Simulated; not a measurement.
# SnCdS4Cu2, PBE +U with spin-orbit coupling: a self-consistent calculation at fixed positions

Program: an electronic-structure code (development build), plane waves with its own PAW datasets. The cell is a known structure type with other elements put in, then strained and with its atoms displaced. It was generated, and needn't be a real material.

## Input

Lengths are in Å, energies in eV and positions fractional. Keys for the starting density, mixing and convergence are left out.

```yaml
crystal:
  lattice:
    - [-0.074317, 5.592941, -0.03026]
    - [5.661776, -0.074317, 0.049031]
    - [2.744708, 2.789565, -5.546296]
  atoms:
    - { symbol: Sn, position: [0.496617, 0.493358, 0.011171] }
    - { symbol: Cd, position: [0.00596, 0.000518, 0.000366] }
    - { symbol: S, position: [0.373436, 0.377058, 0.730843] }
    - { symbol: S, position: [0.631591, 0.106437, 0.265302] }
    - { symbol: S, position: [0.890699, 0.887288, 0.730082] }
    - { symbol: S, position: [0.109048, 0.628669, 0.265746] }
    - { symbol: Cu, position: [0.74583, 0.261794, 0.500125], spin: 1, spin_axis: [0.40435, 0.41096, -0.81708] }
    - { symbol: Cu, position: [0.252724, 0.751799, 0.491623], spin: 1, spin_axis: [0.40435, 0.41096, -0.81708] }
kpoints:
  mp_grid: { grid: [4, 4, 3], shift: [0.5, 0.5, 0.0] }
magnetization:
  noncollinear: true
  spin_orbit: true
scf:
  occupations: { method: fermi_dirac }
hamiltonian:
  pseudopotentials: { kind: paw_fr }
  xc: pbe
  hubbard:
    projectors: all-electron-ortho-atomic
    sites: [{ species: Cu, l: d, u_eff: 5.94 }]
basis:
  ecutwfc: 420
```

## Result

- Free energy: -31144.8244 eV per cell, -3893.1030 eV per atom (its zero depends on the PAW datasets)
- Energy extrapolated to zero smearing: -31144.8222 eV per cell
- Valence electrons: 96
- k-points at the start of the run: 48
- Spin: spinor wavefunctions, with every site's spin moment under 0.01 μB

Electrons near each atom are the smooth valence density's integral over a sphere (radii in Å: Sn 1.40, Cd 1.40, S 1.32, Cu 1.40). The spheres may overlap, only waves up to 11 Å⁻¹ are summed, and the values aren't ionic charges.

| Atom | Electrons |
|---|---|
| Sn 1 | 12.12 |
| Cd 2 | 18.95 |
| S 3 | 5.39 |
| S 4 | 5.38 |
| S 5 | 5.35 |
| S 6 | 5.40 |
| Cu 7 | 18.58 |
| Cu 8 | 18.61 |

Eigenvalues of the Hubbard occupation matrices (spin and orbital together):

- Cu 7 3d: 0.98 0.98 0.99 0.99 0.99 0.99 0.99 0.99 0.99 0.99
- Cu 8 3d: 0.98 0.98 0.99 0.99 0.99 0.99 0.99 0.99 0.99 0.99

Long-wave Fourier components of the smooth valence density, as its integral over the cell times exp(-iG·r), in electrons:

| h k l | d, Å | Re | Im |
|---|---|---|---|
| 0 0 1 | 5.555 | -8.00 | -1.73 |
| 0 1 0 | 5.079 | 5.55 | -0.21 |
| 1 0 1 | 5.016 | 6.52 | -0.26 |
| 0 1 1 | 5.008 | 8.57 | -0.09 |
| 1 0 0 | 4.973 | 5.99 | -0.76 |
| 1 -1 0 | 4.031 | -6.86 | -2.13 |
| 1 1 1 | 3.926 | -7.04 | -0.75 |
| 1 -1 1 | 3.294 | 53.1 | 13.0 |
| 1 -1 -1 | 3.232 | 52.4 | -11.1 |
| 1 1 0 | 3.213 | 52.7 | 10.5 |
| 1 1 2 | 3.199 | 52.7 | -12.4 |
| 0 1 -1 | 3.124 | 5.26 | -0.84 |
| 1 0 2 | 3.103 | 5.97 | 0.41 |
| 0 1 2 | 3.075 | 2.59 | 0.53 |

This state isn't known to be the ground state.
